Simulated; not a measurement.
# BiClI, a composed functional: a self-consistent calculation at fixed positions

Program: an electronic-structure code (development build), plane waves with its own PAW datasets. The system is an isolated atom, molecule or cluster in a periodic box.

## Input

Lengths are in Å, energies in eV and positions fractional. Keys for the starting density, mixing and convergence are left out.

```yaml
crystal:
  lattice:
    - [12.873555, 0.0, 0.0]
    - [0.0, 12.873555, 0.0]
    - [0.0, 0.0, 12.873555]
  atoms:
    - { symbol: Bi, position: [0.5, 0.5, 0.5], spin: 1.0 }
    - { symbol: Cl, position: [0.644915106, 0.5, 0.600532032], spin: 0.0 }
    - { symbol: I, position: [0.319766301, 0.5, 0.625033618], spin: 0.0 }
kpoints:
  mp_grid: { grid: [1, 1, 1], shift: [0.0, 0.0, 0.0] }
magnetization:
  spin_polarized: true
scf:
  occupations: { method: fermi_dirac }
hamiltonian:
  pseudopotentials: { kind: paw }
  xc: { exchange: { rpbe: 0.86, slater: 0.14 }, correlation: pbe }
basis:
  ecutwfc: 420
```

## Result

- Free energy: -20918.6378 eV per cell, -6972.8793 eV per atom (its zero depends on the PAW datasets)
- Energy extrapolated to zero smearing: -20918.6341 eV per cell
- Valence electrons: 39
- k-points at the start of the run: 1
- Spin: collinear
- Total spin moment of the cell: about 1.0 μB

Electrons near each atom are the smooth valence density's integral over a sphere (radii in Å: Bi 1.40, Cl 1.28, I 1.40). The spheres may overlap, only waves up to 11 Å⁻¹ are summed, and the values aren't ionic charges. The spin moments are the program's own, from other spheres that don't overlap.

| Atom | Electrons | Spin moment, μB |
|---|---|---|
| Bi 1 | 12.85 | 0.12 |
| Cl 2 | 6.28 | 0.05 |
| I 3 | 15.07 | 0.04 |

Long-wave Fourier components of the smooth valence density, as its integral over the cell times exp(-iG·r), in electrons:

| h k l | d, Å | Re | Im |
|---|---|---|---|
| 0 0 1 | 12.874 | -31.4 | 15.8 |
| 0 1 0 | 12.874 | -37.5 | 0.00 |
| 1 0 0 | 12.874 | -25.4 | -9.61 |
| 0 1 1 | 9.103 | 30.2 | -15.2 |
| 0 1 -1 | 9.103 | 30.2 | 15.2 |
| 1 0 1 | 9.103 | 28.8 | -1.17 |
| 1 0 -1 | 9.103 | 14.5 | 13.3 |
| 1 1 0 | 9.103 | 24.4 | 9.31 |
| 1 -1 0 | 9.103 | 24.4 | 9.31 |
| 1 1 1 | 7.433 | -27.8 | 1.09 |
| 1 1 -1 | 7.433 | -13.9 | -12.9 |
| 1 -1 1 | 7.433 | -27.8 | 1.09 |
| 1 -1 -1 | 7.433 | -13.9 | -12.9 |
| 0 0 2 | 6.437 | 14.5 | -20.8 |

This state isn't known to be the ground state.
